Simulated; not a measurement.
# Ir2B2Ba, PBEsol: a self-consistent calculation at fixed positions

Program: an electronic-structure code (development build), plane waves with its own PAW datasets. The cell is strained, with displaced atoms. It was generated, and needn't be a real material.

## Input

Lengths are in Å, energies in eV and positions fractional. Keys for the starting density, mixing and convergence are left out.

```yaml
crystal:
  lattice:
    - [-0.003479, 3.867622, 0.002078]
    - [3.868097, -0.003479, -0.003589]
    - [1.93751, 1.92906, -5.628792]
  atoms:
    - { symbol: Ir, position: [0.756718, 0.240908, 0.498028] }
    - { symbol: Ir, position: [0.247796, 0.741125, 0.507628] }
    - { symbol: B, position: [0.398249, 0.382573, 0.230938] }
    - { symbol: B, position: [0.627316, 0.616596, 0.750811] }
    - { symbol: Ba, position: [0.009767, 0.997886, 0.004664] }
kpoints:
  mp_grid: { grid: [5, 5, 3], shift: [0.5, 0.0, 0.0] }
magnetization:
  spin_polarized: false
scf:
  occupations: { method: fermi_dirac }
hamiltonian:
  pseudopotentials: { kind: paw }
  xc: pbesol
basis:
  ecutwfc: 420
```

## Result

- Free energy: -29765.2467 eV per cell, -5953.0493 eV per atom (its zero depends on the PAW datasets)
- Energy extrapolated to zero smearing: -29765.1978 eV per cell
- Valence electrons: 50
- k-points at the start of the run: 38
- Spin: not polarised

Electrons near each atom are the smooth valence density's integral over a sphere (radii in Å: Ir 1.40, B 1.15, Ba 1.40). The spheres may overlap, only waves up to 11 Å⁻¹ are summed, and the values aren't ionic charges.

| Atom | Electrons |
|---|---|
| Ir 1 | 15.95 |
| Ir 2 | 15.95 |
| B 3 | 2.42 |
| B 4 | 2.51 |
| Ba 5 | 7.48 |

Long-wave Fourier components of the smooth valence density, as its integral over the cell times exp(-iG·r), in electrons:

| h k l | d, Å | Re | Im |
|---|---|---|---|
| 0 0 1 | 5.628 | -21.5 | 0.33 |
| 0 1 1 | 3.660 | 1.53 | -0.25 |
| 1 0 0 | 3.659 | 2.79 | -0.09 |
| 1 0 1 | 3.656 | 2.33 | -0.37 |
| 0 1 0 | 3.656 | 2.17 | 0.05 |
| 0 0 2 | 2.814 | 19.1 | -1.11 |
| 1 -1 0 | 2.737 | -12.9 | 0.87 |
| 1 1 1 | 2.732 | -12.9 | -0.71 |
| 0 1 2 | 2.696 | 5.13 | 0.06 |
| 1 0 -1 | 2.695 | 2.92 | -0.26 |
| 1 0 2 | 2.692 | 3.48 | -0.25 |
| 0 1 -1 | 2.691 | 4.49 | 0.08 |
| 1 -1 -1 | 2.464 | 18.0 | -0.96 |
| 1 -1 1 | 2.460 | 17.9 | -1.61 |

This state isn't known to be the ground state.
